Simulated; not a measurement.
# Cu2Ce2Sn2, PBE +U: a self-consistent calculation at fixed positions

Program: an electronic-structure code (development build), plane waves with its own PAW datasets. The cell matches entry 1528232 of the Crystallography Open Database, at 1.048 times its volume per atom.

## Input

Lengths are in Å, energies in eV and positions fractional. Keys for the starting density, mixing and convergence are left out.

```yaml
crystal:
  lattice:
    - [4.65468193, 0.0, 0.0]
    - [-2.32734096, 4.0310683, 0.0]
    - [0.0, 0.0, 7.98801514]
  atoms:
    - { symbol: Cu, position: [0.3333, 0.6667, 0.25], spin: 1.0 }
    - { symbol: Cu, position: [0.6666, 0.3333, 0.75], spin: 1.0 }
    - { symbol: Ce, position: [0.0, 0.0, 0.0], spin: 1.0 }
    - { symbol: Ce, position: [0.0, 0.0, 0.5], spin: 1.0 }
    - { symbol: Sn, position: [0.3333, 0.6667, 0.75], spin: 0.0 }
    - { symbol: Sn, position: [0.6666, 0.3333, 0.25], spin: 0.0 }
kpoints:
  mp_grid: { grid: [5, 5, 3], shift: [0.0, 0.0, 0.5] }
magnetization:
  spin_polarized: true
scf:
  occupations: { method: fermi_dirac }
hamiltonian:
  pseudopotentials: { kind: paw }
  xc: pbe
  hubbard:
    projectors: all-electron-ortho-atomic
    sites:
      - { species: Ce, l: f, u_eff: 3.32 }
      - { species: Cu, l: d, u_eff: 3.85 }
basis:
  ecutwfc: 420
```

## Result

- Free energy: -38451.2435 eV per cell, -6408.5406 eV per atom (its zero depends on the PAW datasets)
- Energy extrapolated to zero smearing: -38451.2116 eV per cell
- Valence electrons: 90
- k-points at the start of the run: 18
- Spin: collinear
- Total spin moment of the cell: about 2.1 μB

Electrons near each atom are the smooth valence density's integral over a sphere (radii in Å: Cu 1.40, Ce 1.40, Sn 1.40). The spheres may overlap, only waves up to 11 Å⁻¹ are summed, and the values aren't ionic charges. The spin moments are the program's own, from other spheres that don't overlap.

| Atom | Electrons | Spin moment, μB |
|---|---|---|
| Cu 1 | 18.49 | 0.00 |
| Cu 2 | 18.49 | 0.00 |
| Ce 3 | 9.19 | 1.02 |
| Ce 4 | 9.19 | 1.02 |
| Sn 5 | 12.41 | -0.01 |
| Sn 6 | 12.41 | -0.01 |

Long-wave Fourier components of the smooth valence density, as its integral over the cell times exp(-iG·r), in electrons:

| h k l | d, Å | Re | Im |
|---|---|---|---|
| 1 -1 0 | 4.031 | -13.0 | -0.01 |
| 1 0 0 | 4.031 | -13.0 | -0.01 |
| 0 1 0 | 4.031 | -12.9 | 0.00 |
| 0 0 2 | 3.994 | -39.3 | 0.00 |
| 1 -1 1 | 3.599 | 10.8 | 0.00 |
| 1 -1 -1 | 3.599 | -10.8 | 0.00 |
| 1 0 1 | 3.599 | -10.8 | 0.00 |
| 1 0 -1 | 3.599 | 10.8 | 0.00 |
| 0 1 1 | 3.599 | 10.8 | 0.00 |
| 0 1 -1 | 3.599 | -10.8 | 0.00 |
| 1 0 2 | 2.837 | 30.2 | 0.01 |
| 1 0 -2 | 2.837 | 30.2 | 0.01 |
| 1 -1 2 | 2.837 | 30.2 | 0.01 |
| 1 -1 -2 | 2.837 | 30.2 | 0.01 |

This state isn't known to be the ground state. An open f shell has many self-consistent states, and a run often ends in a higher one.
